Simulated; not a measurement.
# Au4In6I, revPBE: a self-consistent calculation at fixed positions

Program: an electronic-structure code (development build), plane waves with its own PAW datasets. The cell is a known structure type with other elements put in, at an estimated volume. It was generated, and needn't be a real material.

## Input

Lengths are in Å, energies in eV and positions fractional. Keys for the starting density, mixing and convergence are left out.

```yaml
crystal:
  lattice:
    - [8.180446, 0.0, 0.0]
    - [-4.090223, 7.084478, 0.0]
    - [0.0, 0.0, 4.542138]
  atoms:
    - { symbol: Au, position: [0.3333, 0.6667, 0.0] }
    - { symbol: Au, position: [0.79309, 0.20691, 0.5] }
    - { symbol: Au, position: [0.41382, 0.20691, 0.5] }
    - { symbol: Au, position: [0.79309, 0.58618, 0.5] }
    - { symbol: In, position: [0.1965, 0.8035, 0.5] }
    - { symbol: In, position: [0.607, 0.8035, 0.5] }
    - { symbol: In, position: [0.1965, 0.393, 0.5] }
    - { symbol: In, position: [0.53468, 0.46532, 0.0] }
    - { symbol: In, position: [0.93064, 0.46532, 0.0] }
    - { symbol: In, position: [0.53468, 0.06936, 0.0] }
    - { symbol: I, position: [0.0, 0.0, 0.0] }
kpoints:
  mp_grid: { grid: [3, 3, 4], shift: [0.0, 0.0, 0.0] }
magnetization:
  spin_polarized: false
scf:
  occupations: { method: fermi_dirac }
  lower_state_search: "off"
hamiltonian:
  pseudopotentials: { kind: paw }
  xc: revpbe
basis:
  ecutwfc: 420
```

## Result

- Free energy: -93781.6859 eV per cell, -8525.6078 eV per atom (its zero depends on the PAW datasets)
- Energy extrapolated to zero smearing: -93781.6084 eV per cell
- Valence electrons: 171
- k-points at the start of the run: 12
- Spin: not polarised

Electrons near each atom are the smooth valence density's integral over a sphere (radii in Å: Au 1.40, In 1.40, I 1.40). The spheres may overlap, only waves up to 11 Å⁻¹ are summed, and the values aren't ionic charges.

| Atom | Electrons |
|---|---|
| Au 1 | 17.90 |
| Au 2 | 17.84 |
| Au 3 | 17.83 |
| Au 4 | 17.83 |
| In 5 | 11.37 |
| In 6 | 11.37 |
| In 7 | 11.37 |
| In 8 | 11.43 |
| In 9 | 11.43 |
| In 10 | 11.43 |
| I 11 | 15.05 |

Long-wave Fourier components of the smooth valence density, as its integral over the cell times exp(-iG·r), in electrons:

| h k l | d, Å | Re | Im |
|---|---|---|---|
| 1 0 0 | 7.085 | -12.4 | 4.71 |
| 0 1 0 | 7.085 | -12.4 | -4.71 |
| 1 -1 0 | 7.085 | -12.4 | -4.72 |
| 0 0 1 | 4.542 | -17.1 | 0.00 |
| 1 1 0 | 4.090 | 8.54 | 0.00 |
| 2 -1 0 | 4.090 | 8.54 | 0.01 |
| 1 -2 0 | 4.090 | 8.54 | 0.01 |
| 0 1 1 | 3.824 | 1.31 | 12.7 |
| 0 1 -1 | 3.824 | 1.31 | 12.7 |
| 1 0 1 | 3.824 | 1.31 | -12.7 |
| 1 0 -1 | 3.824 | 1.31 | -12.7 |
| 1 -1 1 | 3.824 | 1.30 | 12.7 |
| 1 -1 -1 | 3.824 | 1.30 | 12.7 |
| 2 0 0 | 3.542 | -2.11 | 17.3 |

This state isn't known to be the ground state.
